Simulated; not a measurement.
# Si2As2Ta2, PBE: a self-consistent calculation at fixed positions

Program: an electronic-structure code (development build), plane waves with its own PAW datasets. The cell is strained, with displaced atoms. It was generated, and needn't be a real material.

## Input

Lengths are in Å, energies in eV and positions fractional. Keys for the starting density, mixing and convergence are left out.

```yaml
crystal:
  lattice:
    - [3.207639, 0.103498, 0.021705]
    - [0.103498, 3.500041, -0.04193]
    - [0.048739, -0.094154, 7.934546]
  atoms:
    - { symbol: Si, position: [0.049754, 0.978361, 0.001844] }
    - { symbol: Si, position: [0.45499, 0.500534, 0.987551] }
    - { symbol: As, position: [0.476365, 0.051889, 0.624282] }
    - { symbol: As, position: [0.008228, 0.50529, 0.359462] }
    - { symbol: Ta, position: [0.5293, 0.01744, 0.244954] }
    - { symbol: Ta, position: [0.995111, 0.529384, 0.758975] }
kpoints:
  mp_grid: { grid: [6, 5, 3], shift: [0.0, 0.0, 0.5] }
magnetization:
  spin_polarized: false
scf:
  occupations: { method: fermi_dirac }
  lower_state_search: "off"
hamiltonian:
  pseudopotentials: { kind: paw }
  xc: pbe
basis:
  ecutwfc: 420
```

## Result

- Free energy: -30848.7090 eV per cell, -5141.4515 eV per atom (its zero depends on the PAW datasets)
- Energy extrapolated to zero smearing: -30848.6838 eV per cell
- Valence electrons: 64
- k-points at the start of the run: 46
- Spin: not polarised

Electrons near each atom are the smooth valence density's integral over a sphere (radii in Å: Si 1.40, As 1.40, Ta 1.40). The spheres may overlap, only waves up to 11 Å⁻¹ are summed, and the values aren't ionic charges.

| Atom | Electrons |
|---|---|
| Si 1 | 4.36 |
| Si 2 | 4.39 |
| As 3 | 14.42 |
| As 4 | 14.51 |
| Ta 5 | 11.67 |
| Ta 6 | 11.73 |

Long-wave Fourier components of the smooth valence density, as its integral over the cell times exp(-iG·r), in electrons:

| h k l | d, Å | Re | Im |
|---|---|---|---|
| 0 0 1 | 7.932 | -11.1 | -0.74 |
| 0 0 2 | 3.966 | -15.4 | 0.48 |
| 0 1 0 | 3.494 | -0.52 | -2.34 |
| 0 1 -1 | 3.227 | -1.13 | 1.65 |
| 1 0 0 | 3.203 | 0.21 | -1.41 |
| 0 1 1 | 3.169 | -0.04 | 3.35 |
| 1 0 1 | 2.985 | 2.55 | -1.10 |
| 1 0 -1 | 2.956 | -0.83 | 2.64 |
| 0 1 -2 | 2.654 | 5.25 | 18.7 |
| 0 0 3 | 2.644 | 14.4 | 2.46 |
| 0 1 2 | 2.591 | -1.63 | -19.0 |
| 1 0 2 | 2.509 | -2.64 | 16.9 |
| 1 0 -2 | 2.475 | -1.05 | -19.4 |
| 1 1 0 | 2.438 | -25.7 | 4.53 |

This state isn't known to be the ground state.
